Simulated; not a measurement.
# Mn2P2Li2, PBE: a self-consistent calculation at fixed positions

Program: an electronic-structure code (development build), plane waves with its own PAW datasets. The cell is strained, with displaced atoms. It was generated, and needn't be a real material.

## Input

Lengths are in Å, energies in eV and positions fractional. Keys for the starting density, mixing and convergence are left out.

```yaml
crystal:
  lattice:
    - [4.130786, 0.017983, 0.021875]
    - [0.017983, 4.08274, -0.064384]
    - [0.031529, -0.092798, 5.748002]
  atoms:
    - { symbol: Mn, position: [0.006747, 0.951734, 0.985318] }
    - { symbol: Mn, position: [0.485433, 0.431147, 0.056191] }
    - { symbol: P, position: [0.051489, 0.489997, 0.746014] }
    - { symbol: P, position: [0.485578, 0.006692, 0.28235] }
    - { symbol: Li, position: [0.008777, 0.027404, 0.469097] }
    - { symbol: Li, position: [0.458666, 0.627206, 0.498946] }
kpoints:
  mp_grid: { grid: [4, 5, 3], shift: [0.0, 0.5, 0.5] }
magnetization:
  spin_polarized: false
scf:
  occupations: { method: cold, width: 0.0447 }
  lower_state_search: "off"
hamiltonian:
  pseudopotentials: { kind: paw }
  xc: pbe
basis:
  ecutwfc: 420
```

## Result

- Free energy: -9717.4596 eV per cell, -1619.5766 eV per atom (its zero depends on the PAW datasets)
- Energy extrapolated to zero smearing: -9717.4608 eV per cell
- Valence electrons: 46
- k-points at the start of the run: 31
- Spin: not polarised

Electrons near each atom are the smooth valence density's integral over a sphere (radii in Å: Mn 1.40, P 1.39, Li 1.40). The spheres may overlap, only waves up to 11 Å⁻¹ are summed, and the values aren't ionic charges.

| Atom | Electrons |
|---|---|
| Mn 1 | 14.28 |
| Mn 2 | 14.37 |
| P 3 | 4.52 |
| P 4 | 4.75 |
| Li 5 | 3.09 |
| Li 6 | 3.33 |

Long-wave Fourier components of the smooth valence density, as its integral over the cell times exp(-iG·r), in electrons:

| h k l | d, Å | Re | Im |
|---|---|---|---|
| 0 0 1 | 5.746 | 20.0 | -3.84 |
| 1 0 0 | 4.130 | -0.07 | -3.60 |
| 0 1 0 | 4.081 | 1.23 | -0.58 |
| 0 1 -1 | 3.378 | 2.07 | -1.84 |
| 1 0 1 | 3.371 | 1.24 | 8.06 |
| 1 0 -1 | 3.336 | 0.88 | -9.41 |
| 0 1 1 | 3.278 | -1.73 | -2.26 |
| 1 1 0 | 2.916 | 18.7 | 6.76 |
| 1 -1 0 | 2.890 | 18.6 | -4.62 |
| 0 0 2 | 2.873 | 17.9 | -3.38 |
| 1 1 -1 | 2.616 | 13.0 | 10.5 |
| 1 -1 1 | 2.614 | 13.6 | -10.4 |
| 1 1 1 | 2.585 | 14.7 | 5.87 |
| 1 -1 -1 | 2.551 | 16.0 | -5.27 |

This state isn't known to be the ground state.
